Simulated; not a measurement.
# C2OH3F, r2SCAN: a self-consistent calculation at fixed positions

Program: an electronic-structure code (development build), plane waves with its own PAW datasets. The system is an isolated atom, molecule or cluster in a periodic box.

## Input

Lengths are in Å, energies in eV and positions fractional. Keys for the starting density, mixing and convergence are left out.

```yaml
crystal:
  lattice:
    - [11.918649, 0.0, 0.0]
    - [0.0, 11.899843, 0.0]
    - [0.0, 0.0, 10.674105]
  atoms:
    - { symbol: C, position: [0.434103691, 0.485564439, 0.460216473], spin: -2.59 }
    - { symbol: C, position: [0.514641987, 0.533541991, 0.510790486], spin: -2.59 }
    - { symbol: O, position: [0.592162991, 0.482746728, 0.596177667], spin: 0.59 }
    - { symbol: H, position: [0.378643673, 0.529348109, 0.403822333] }
    - { symbol: F, position: [0.412569175, 0.372565384, 0.486727361], spin: -1.0 }
    - { symbol: H, position: [0.524660557, 0.627434616, 0.502972038] }
    - { symbol: H, position: [0.621356327, 0.428610149, 0.538680125] }
kpoints:
  mp_grid: { grid: [1, 1, 1], shift: [0.0, 0.0, 0.0] }
magnetization:
  spin_polarized: true
scf:
  occupations: { method: fermi_dirac, width: 0.0211 }
  lower_state_search: "off"
hamiltonian:
  pseudopotentials: { kind: paw }
  xc: r2scan
basis:
  ecutwfc: 500
total_charge: 1
```

## Result

- Free energy: -1918.5254 eV per cell, -274.0751 eV per atom (its zero depends on the PAW datasets)
- Valence electrons: 23
- Spin: collinear
- Total spin moment of the cell: about -1.0 μB

Electrons near each atom are the smooth valence density's integral over a sphere (radii in Å: C 1.06, O 0.95, H 0.66, F 0.96). The spheres may overlap, only waves up to 11 Å⁻¹ are summed, and the values aren't ionic charges. The spin moments are the program's own, from other spheres that don't overlap.

| Atom | Electrons | Spin moment, μB |
|---|---|---|
| C 1 | 4.91 | -0.06 |
| C 2 | 4.81 | -0.06 |
| O 3 | 5.85 | -0.11 |
| H 4 | 0.92 | 0.01 |
| F 5 | 6.73 | -0.10 |
| H 6 | 0.80 | 0.00 |
| H 7 | 1.06 | 0.00 |

Long-wave Fourier components of the smooth valence density, as its integral over the cell times exp(-iG·r), in electrons:

| h k l | d, Å | Re | Im |
|---|---|---|---|
| 1 0 0 | 11.919 | -19.7 | -1.42 |
| 0 1 0 | 11.900 | -19.9 | -4.69 |
| 0 0 1 | 10.674 | -20.9 | 1.90 |
| 1 1 0 | 8.421 | 14.9 | 4.16 |
| 1 -1 0 | 8.421 | 19.3 | -3.35 |
| 1 0 1 | 7.952 | 15.1 | 0.28 |
| 1 0 -1 | 7.952 | 20.9 | 3.37 |
| 0 1 1 | 7.946 | 17.9 | 2.48 |
| 0 1 -1 | 7.946 | 18.0 | 6.46 |
| 1 1 1 | 6.611 | -10.5 | -2.36 |
| 1 1 -1 | 6.611 | -16.0 | -6.43 |
| 1 -1 1 | 6.611 | -15.0 | 3.96 |
| 1 -1 -1 | 6.611 | -20.4 | 1.54 |
| 2 0 0 | 5.959 | 11.5 | 2.41 |

This state isn't known to be the ground state.
